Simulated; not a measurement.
# Cs2SbAgCl6Br, PBE: a self-consistent calculation at fixed positions

Program: an electronic-structure code (development build), plane waves with its own PAW datasets. The cell is a crystal's, with a point defect. It was generated, and needn't be a real material.

## Input

Lengths are in Å, energies in eV and positions fractional. Keys for the starting density, mixing and convergence are left out.

```yaml
crystal:
  lattice:
    - [0.050616, 5.626708, 5.819985]
    - [5.674004, 0.14138, 5.72922]
    - [5.796104, 5.658044, 0.01928]
  atoms:
    - { symbol: Cs, position: [0.233615, 0.271214, 0.248775] }
    - { symbol: Cs, position: [0.743901, 0.75663, 0.763594] }
    - { symbol: Sb, position: [0.006114, 0.012297, 0.975636] }
    - { symbol: Ag, position: [0.49793, 0.496844, 0.497882] }
    - { symbol: Cl, position: [0.753553, 0.24436, 0.258824] }
    - { symbol: Cl, position: [0.245809, 0.770046, 0.237122] }
    - { symbol: Cl, position: [0.235634, 0.753919, 0.752927] }
    - { symbol: Cl, position: [0.75526, 0.246584, 0.746708] }
    - { symbol: Cl, position: [0.234791, 0.232357, 0.749265] }
    - { symbol: Cl, position: [0.74885, 0.750269, 0.251817] }
    - { symbol: Br, position: [0.536237, 0.22072, 0.80259] }
kpoints:
  mp_grid: { grid: [3, 3, 3], shift: [0.0, 0.0, 0.0] }
magnetization:
  spin_polarized: false
scf:
  occupations: { method: fermi_dirac }
  lower_state_search: "off"
hamiltonian:
  pseudopotentials: { kind: paw }
  xc: pbe
basis:
  ecutwfc: 420
```

## Result

- Free energy: -34680.6490 eV per cell, -3152.7863 eV per atom (its zero depends on the PAW datasets)
- Energy extrapolated to zero smearing: -34680.5903 eV per cell
- Valence electrons: 101
- k-points at the start of the run: 14
- Spin: not polarised

Electrons near each atom are the smooth valence density's integral over a sphere (radii in Å: Cs 1.40, Sb 1.40, Ag 1.40, Cl 1.28, Br 1.40). The spheres may overlap, only waves up to 11 Å⁻¹ are summed, and the values aren't ionic charges.

| Atom | Electrons |
|---|---|
| Cs 1 | 6.68 |
| Cs 2 | 6.68 |
| Sb 3 | 12.82 |
| Ag 4 | 18.02 |
| Cl 5 | 6.15 |
| Cl 6 | 6.15 |
| Cl 7 | 6.16 |
| Cl 8 | 6.99 |
| Cl 9 | 6.22 |
| Cl 10 | 6.14 |
| Br 11 | 7.29 |

Long-wave Fourier components of the smooth valence density, as its integral over the cell times exp(-iG·r), in electrons:

| h k l | d, Å | Re | Im |
|---|---|---|---|
| 1 1 1 | 6.642 | -9.45 | 1.74 |
| 0 0 1 | 6.610 | -1.89 | 6.72 |
| 1 0 0 | 6.559 | -7.79 | 0.52 |
| 0 1 0 | 6.422 | -1.92 | -6.49 |
| 1 1 0 | 5.764 | 28.4 | 3.29 |
| 0 1 1 | 5.707 | 33.4 | 3.25 |
| 1 0 1 | 5.569 | 25.6 | -3.06 |
| 1 0 -1 | 4.082 | 24.6 | 1.45 |
| 1 1 2 | 4.049 | 22.4 | -0.31 |
| 2 1 1 | 4.045 | 29.1 | -2.37 |
| 1 2 1 | 4.030 | 25.9 | 1.19 |
| 0 1 -1 | 3.966 | 21.4 | -3.92 |
| 1 -1 0 | 3.926 | 23.3 | -2.73 |
| 2 1 0 | 3.483 | -5.82 | -5.84 |

This state isn't known to be the ground state.
